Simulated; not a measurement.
# Ni2SrSb2, PBE with spin-orbit coupling: a self-consistent calculation at fixed positions

Program: an electronic-structure code (development build), plane waves with its own PAW datasets. The cell is a known structure type with other elements put in, at an estimated volume. It was generated, and needn't be a real material.

## Input

Lengths are in Å, energies in eV and positions fractional. Keys for the starting density, mixing and convergence are left out.

```yaml
crystal:
  lattice:
    - [2.22717178, 3.85756969, 0.0]
    - [-2.22717178, 3.85756969, 0.0]
    - [0.0, 0.0, 7.63771428]
  atoms:
    - { symbol: Ni, position: [0.3333, 0.3334, 0.6311], spin: 2, spin_axis: [0.0, 0.0, 1.0] }
    - { symbol: Ni, position: [0.6667, 0.6666, 0.3689], spin: 2, spin_axis: [0.0, 0.0, 1.0] }
    - { symbol: Sr, position: [0.0, 0.0, 0.0] }
    - { symbol: Sb, position: [0.3333, 0.3334, 0.2688] }
    - { symbol: Sb, position: [0.6667, 0.6666, 0.7312] }
kpoints:
  mp_grid: { grid: [5, 5, 3], shift: [0.0, 0.0, 0.0] }
magnetization:
  noncollinear: true
  spin_orbit: true
scf:
  occupations: { method: fermi_dirac }
hamiltonian:
  pseudopotentials: { kind: paw_fr }
  xc: pbe
basis:
  ecutwfc: 420
```

## Result

- Free energy: -28199.9528 eV per cell, -5639.9906 eV per atom (its zero depends on the PAW datasets)
- Energy extrapolated to zero smearing: -28199.8749 eV per cell
- Valence electrons: 76
- k-points at the start of the run: 24
- Spin: spinor wavefunctions, with every site's spin moment under 0.01 μB

Electrons near each atom are the smooth valence density's integral over a sphere (radii in Å: Ni 1.38, Sr 1.40, Sb 1.40). The spheres may overlap, only waves up to 11 Å⁻¹ are summed, and the values aren't ionic charges.

| Atom | Electrons |
|---|---|
| Ni 1 | 17.30 |
| Ni 2 | 17.30 |
| Sr 3 | 8.08 |
| Sb 4 | 13.15 |
| Sb 5 | 13.15 |

Long-wave Fourier components of the smooth valence density, as the integral over the cell of the density times exp(-iG·r), in electrons:

| h k l | d, Å | Re | Im |
|---|---|---|---|
| 0 0 1 | 7.638 | -18.0 | 0.00 |
| 0 1 0 | 3.858 | -19.7 | 0.00 |
| 1 0 0 | 3.858 | -19.7 | 0.00 |
| 1 1 0 | 3.858 | -19.7 | 0.00 |
| 0 0 2 | 3.819 | -17.0 | 0.00 |
| 0 1 1 | 3.443 | 17.6 | 0.00 |
| 0 1 -1 | 3.443 | 14.8 | 0.00 |
| 1 0 1 | 3.443 | 17.6 | 0.00 |
| 1 0 -1 | 3.443 | 14.8 | 0.00 |
| 1 1 1 | 3.443 | 14.8 | 0.00 |
| 1 1 -1 | 3.443 | 17.6 | 0.00 |
| 0 1 2 | 2.714 | -6.00 | 0.00 |
| 0 1 -2 | 2.714 | 32.0 | 0.00 |
| 1 0 2 | 2.714 | -6.01 | 0.00 |

This state isn't known to be the ground state.
